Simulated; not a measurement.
# Si4Tb4Ca4, PBE: a self-consistent calculation at fixed positions

Program: an electronic-structure code (development build), plane waves with its own PAW datasets. The cell is a known structure type with other elements put in, then strained and with its atoms displaced. It was generated, and needn't be a real material.

## Input

Lengths are in Å, energies in eV and positions fractional. Keys for the starting density, mixing and convergence are left out.

```yaml
crystal:
  lattice:
    - [8.125938, -0.132494, -0.018352]
    - [-0.080791, 4.718517, -0.046434]
    - [-0.020756, -0.086125, 9.084469]
  atoms:
    - { symbol: Si, position: [0.24011, 0.283009, 0.415126] }
    - { symbol: Si, position: [0.220311, 0.793136, 0.887478] }
    - { symbol: Si, position: [0.74775, 0.246029, 0.111348] }
    - { symbol: Si, position: [0.762005, 0.756455, 0.581422] }
    - { symbol: Tb, position: [0.014985, 0.25844, 0.672752] }
    - { symbol: Tb, position: [0.494928, 0.710664, 0.179876] }
    - { symbol: Tb, position: [0.521961, 0.28988, 0.83868] }
    - { symbol: Tb, position: [0.974091, 0.773992, 0.308052] }
    - { symbol: Ca, position: [0.142585, 0.271524, 0.066591] }
    - { symbol: Ca, position: [0.380952, 0.737688, 0.545581] }
    - { symbol: Ca, position: [0.65996, 0.224204, 0.412102] }
    - { symbol: Ca, position: [0.87235, 0.735731, 0.914817] }
kpoints:
  mp_grid: { grid: [3, 4, 2], shift: [0.5, 0.5, 0.5] }
magnetization:
  spin_polarized: false
scf:
  occupations: { method: fermi_dirac }
  lower_state_search: "off"
hamiltonian:
  pseudopotentials: { kind: paw }
  xc: pbe
basis:
  ecutwfc: 420
```

## Result

- Free energy: -49569.6774 eV per cell, -4130.8064 eV per atom (its zero depends on the PAW datasets)
- Energy extrapolated to zero smearing: -49567.8769 eV per cell
- Valence electrons: 132
- k-points at the start of the run: 12
- Spin: not polarised

Electrons near each atom are the smooth valence density's integral over a sphere (radii in Å: Si 1.40, Tb 1.40, Ca 1.40). The spheres may overlap, only waves up to 11 Å⁻¹ are summed, and the values aren't ionic charges.

| Atom | Electrons |
|---|---|
| Si 1 | 3.15 |
| Si 2 | 3.12 |
| Si 3 | 3.17 |
| Si 4 | 3.16 |
| Tb 5 | 16.80 |
| Tb 6 | 16.81 |
| Tb 7 | 16.77 |
| Tb 8 | 16.79 |
| Ca 9 | 8.50 |
| Ca 10 | 8.52 |
| Ca 11 | 8.55 |
| Ca 12 | 8.51 |

Long-wave Fourier components of the smooth valence density, as its integral over the cell times exp(-iG·r), in electrons:

| h k l | d, Å | Re | Im |
|---|---|---|---|
| 0 0 1 | 9.083 | 1.23 | -3.20 |
| 1 0 0 | 8.122 | 1.43 | 4.00 |
| 1 0 -1 | 6.070 | -11.5 | -2.87 |
| 1 0 1 | 6.040 | -7.56 | 1.70 |
| 0 1 0 | 4.716 | -6.69 | -0.07 |
| 0 0 2 | 4.542 | -13.9 | 3.20 |
| 0 1 -1 | 4.219 | -37.8 | 1.48 |
| 0 1 1 | 4.152 | 28.1 | -3.63 |
| 1 -1 0 | 4.139 | 8.36 | 2.50 |
| 2 0 0 | 4.061 | 42.0 | -1.13 |
| 1 1 0 | 4.020 | 5.91 | 0.83 |
| 1 0 -2 | 3.973 | 9.21 | -0.88 |
| 1 0 2 | 3.955 | -16.5 | -6.99 |
| 1 -1 1 | 3.787 | 13.2 | -9.20 |

This state isn't known to be the ground state.
